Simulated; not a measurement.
# Nb2Sb4K4, HSE06: a self-consistent calculation at fixed positions

Program: an electronic-structure code (development build), plane waves with its own PAW datasets. The cell is a known structure type with other elements put in, at an estimated volume. It was generated, and needn't be a real material.

## Input

Lengths are in Å, energies in eV and positions fractional. Keys for the starting density, mixing and convergence are left out.

```yaml
crystal:
  lattice:
    - [0.0, 0.0, 6.53398]
    - [7.33024, 0.0, 0.0]
    - [3.66512, 6.680966, -3.26699]
  atoms:
    - { symbol: Nb, position: [0.25, 0.0, 0.0] }
    - { symbol: Nb, position: [0.75, 0.0, 0.0] }
    - { symbol: Sb, position: [0.8965, 0.2988, 0.793] }
    - { symbol: Sb, position: [0.1035, 0.7012, 0.207] }
    - { symbol: Sb, position: [0.6035, 0.0918, 0.207] }
    - { symbol: Sb, position: [0.3965, 0.9082, 0.793] }
    - { symbol: K, position: [0.1478, 0.1972, 0.2956] }
    - { symbol: K, position: [0.8522, 0.8028, 0.7044] }
    - { symbol: K, position: [0.3522, 0.4928, 0.7044] }
    - { symbol: K, position: [0.6478, 0.5072, 0.2956] }
kpoints:
  mp_grid: { grid: [2, 2, 2], shift: [0, 0, 0] }
magnetization:
  spin_polarized: false
scf:
  occupations: { method: cold, width: 0.0858 }
hamiltonian:
  pseudopotentials: { kind: paw }
  xc: hse06
basis:
  ecutwfc: 420
```

## Result

The hybrid ran on the mesh above. Its free energy and density were then corrected to a 3×3×3 mesh, by adding the change that a PBE run showed between the two meshes.

- Free energy: -41219.6110 eV per cell, -4121.9611 eV per atom (its zero depends on the PAW datasets)
- Valence electrons: 122
- k-points at the start of the run: 5
- Spin: not polarised

Electrons near each atom are the smooth valence density's integral over a sphere (radii in Å: Nb 1.40, Sb 1.40, K 1.40). The spheres may overlap, only waves up to 11 Å⁻¹ are summed, and the values aren't ionic charges.

| Atom | Electrons |
|---|---|
| Nb 1 | 11.50 |
| Nb 2 | 11.50 |
| Sb 3 | 13.43 |
| Sb 4 | 13.43 |
| Sb 5 | 13.43 |
| Sb 6 | 13.43 |
| K 7 | 7.87 |
| K 8 | 7.87 |
| K 9 | 7.87 |
| K 10 | 7.87 |

Long-wave Fourier components of the smooth valence density, as its integral over the cell times exp(-iG·r), in electrons:

| h k l | d, Å | Re | Im |
|---|---|---|---|
| 0 0 1 | 6.681 | 27.9 | 0.00 |
| 0 1 0 | 6.427 | 26.1 | 0.00 |
| 0 1 1 | 6.427 | 26.1 | 0.00 |
| 1 1 1 | 3.939 | 19.8 | 0.00 |
| 1 1 -1 | 3.939 | -19.8 | 0.00 |
| 1 -1 0 | 3.939 | -19.8 | 0.00 |
| 1 -1 -2 | 3.939 | 19.8 | 0.00 |
| 0 1 -1 | 3.806 | 24.2 | 0.00 |
| 0 1 2 | 3.806 | 24.2 | 0.00 |
| 0 2 1 | 3.665 | -24.6 | 0.00 |
| 0 0 2 | 3.341 | -36.8 | 0.00 |
| 2 0 -1 | 3.267 | 45.4 | 0.00 |
| 0 2 0 | 3.213 | 8.91 | 0.00 |
| 0 2 2 | 3.213 | 8.91 | 0.00 |

This state isn't known to be the ground state.
